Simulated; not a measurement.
# AlPO4, RPBE: a self-consistent calculation at fixed positions

Program: an electronic-structure code (development build), plane waves with its own PAW datasets. The cell is disordered. It was generated, and needn't be a real material.

## Input

Lengths are in Å, energies in eV and positions fractional. Keys for the starting density, mixing and convergence are left out.

```yaml
crystal:
  lattice:
    - [4.087972, -0.142522, -0.664972]
    - [0.14651, 3.415559, -0.28008]
    - [-0.564653, -0.580922, 3.146329]
  atoms:
    - { symbol: Al, position: [0.897837, 0.465624, 0.626061] }
    - { symbol: P, position: [0.468159, 0.458597, 0.902844] }
    - { symbol: O, position: [0.665343, 0.977193, 0.692083] }
    - { symbol: O, position: [0.211799, 0.389781, 0.267147] }
    - { symbol: O, position: [0.575131, 0.015256, 0.168318] }
    - { symbol: O, position: [0.156458, 0.950226, 0.588901] }
kpoints:
  mp_grid: { grid: [5, 6, 6], shift: [0.0, 0.5, 0.0] }
magnetization:
  spin_polarized: false
scf:
  occupations: { method: fermi_dirac }
  lower_state_search: "off"
hamiltonian:
  pseudopotentials: { kind: paw }
  xc: rpbe
basis:
  ecutwfc: 420
```

## Result

- Free energy: -3560.0807 eV per cell, -593.3468 eV per atom (its zero depends on the PAW datasets)
- Energy extrapolated to zero smearing: -3560.0527 eV per cell
- Valence electrons: 32
- k-points at the start of the run: 90
- Spin: not polarised

Electrons near each atom are the smooth valence density's integral over a sphere (radii in Å: Al 1.40, P 1.39, O 0.95). The spheres may overlap, only waves up to 11 Å⁻¹ are summed, and the values aren't ionic charges.

| Atom | Electrons |
|---|---|
| Al 1 | 3.58 |
| P 2 | 6.31 |
| O 3 | 5.83 |
| O 4 | 5.78 |
| O 5 | 5.87 |
| O 6 | 5.74 |

Long-wave Fourier components of the smooth valence density, as its integral over the cell times exp(-iG·r), in electrons:

| h k l | d, Å | Re | Im |
|---|---|---|---|
| 1 0 0 | 3.916 | -4.54 | -2.36 |
| 0 1 0 | 3.300 | 7.43 | -1.95 |
| 0 0 1 | 2.961 | -2.57 | -0.49 |
| 1 0 -1 | 2.853 | -0.65 | 1.90 |
| 1 -1 0 | 2.615 | -1.24 | 4.58 |
| 0 1 -1 | 2.581 | 0.66 | -5.85 |
| 1 1 0 | 2.441 | -4.61 | 4.98 |
| 1 1 -1 | 2.427 | -4.51 | -3.61 |
| 1 0 1 | 2.060 | -5.54 | 3.18 |
| 1 -1 -1 | 1.963 | -4.09 | 0.83 |
| 2 0 0 | 1.958 | -3.40 | -9.10 |
| 1 -1 1 | 1.958 | 0.90 | 2.30 |
| 0 1 1 | 1.955 | -5.06 | 2.77 |
| 2 0 -1 | 1.953 | 2.15 | 3.05 |

This state isn't known to be the ground state.
